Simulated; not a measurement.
# Sb4Ag2Nd2, PBE: a self-consistent calculation at fixed positions

Program: an electronic-structure code (development build), plane waves with its own PAW datasets. The cell is a known structure type with other elements put in, then strained and with its atoms displaced. It was generated, and needn't be a real material.

## Input

Lengths are in Å, energies in eV and positions fractional. Keys for the starting density, mixing and convergence are left out.

```yaml
crystal:
  lattice:
    - [4.198436, -0.015064, -0.0125]
    - [-0.015213, 4.222427, -0.007547]
    - [-0.032717, -0.019561, 11.029911]
  atoms:
    - { symbol: Sb, position: [0.221685, 0.335528, 0.184829] }
    - { symbol: Sb, position: [0.725832, 0.764479, 0.832684] }
    - { symbol: Ag, position: [0.248201, 0.73978, 0.974981] }
    - { symbol: Ag, position: [0.757831, 0.205634, 0.979473] }
    - { symbol: Nd, position: [0.247458, 0.27098, 0.750109] }
    - { symbol: Nd, position: [0.774529, 0.66895, 0.299992] }
    - { symbol: Sb, position: [0.26372, 0.719434, 0.484703] }
    - { symbol: Sb, position: [0.780393, 0.311206, 0.50168] }
kpoints:
  mp_grid: { grid: [4, 4, 2], shift: [0.5, 0.5, 0.5] }
magnetization:
  spin_polarized: false
scf:
  occupations: { method: fermi_dirac }
  lower_state_search: "off"
hamiltonian:
  pseudopotentials: { kind: paw }
  xc: pbe
basis:
  ecutwfc: 420
```

## Result

- Free energy: -55779.5042 eV per cell, -6972.4380 eV per atom (its zero depends on the PAW datasets)
- Energy extrapolated to zero smearing: -55778.9200 eV per cell
- Valence electrons: 126
- k-points at the start of the run: 16
- Spin: not polarised

Electrons near each atom are the smooth valence density's integral over a sphere (radii in Å: Sb 1.40, Ag 1.40, Nd 1.40). The spheres may overlap, only waves up to 11 Å⁻¹ are summed, and the values aren't ionic charges.

| Atom | Electrons |
|---|---|
| Sb 1 | 13.26 |
| Sb 2 | 13.49 |
| Ag 3 | 18.23 |
| Ag 4 | 18.20 |
| Nd 5 | 11.58 |
| Nd 6 | 11.85 |
| Sb 7 | 13.33 |
| Sb 8 | 13.35 |

Long-wave Fourier components of the smooth valence density, as its integral over the cell times exp(-iG·r), in electrons:

| h k l | d, Å | Re | Im |
|---|---|---|---|
| 0 0 1 | 11.030 | 16.6 | 3.93 |
| 0 0 2 | 5.515 | 22.1 | 19.6 |
| 0 1 0 | 4.222 | -13.6 | 1.65 |
| 1 0 0 | 4.198 | 3.94 | -0.17 |
| 0 1 -1 | 3.948 | 10.2 | -10.3 |
| 0 1 1 | 3.938 | 7.39 | 8.60 |
| 1 0 -1 | 3.932 | 2.21 | 2.60 |
| 1 0 1 | 3.916 | -3.65 | -5.59 |
| 0 0 3 | 3.677 | -7.61 | 9.26 |
| 0 1 -2 | 3.358 | 25.4 | 0.99 |
| 1 0 -2 | 3.350 | 17.1 | 5.23 |
| 0 1 2 | 3.347 | -16.8 | 6.14 |
| 1 0 2 | 3.331 | -16.4 | 1.58 |
| 1 -1 0 | 2.988 | -15.1 | 10.3 |

This state isn't known to be the ground state.
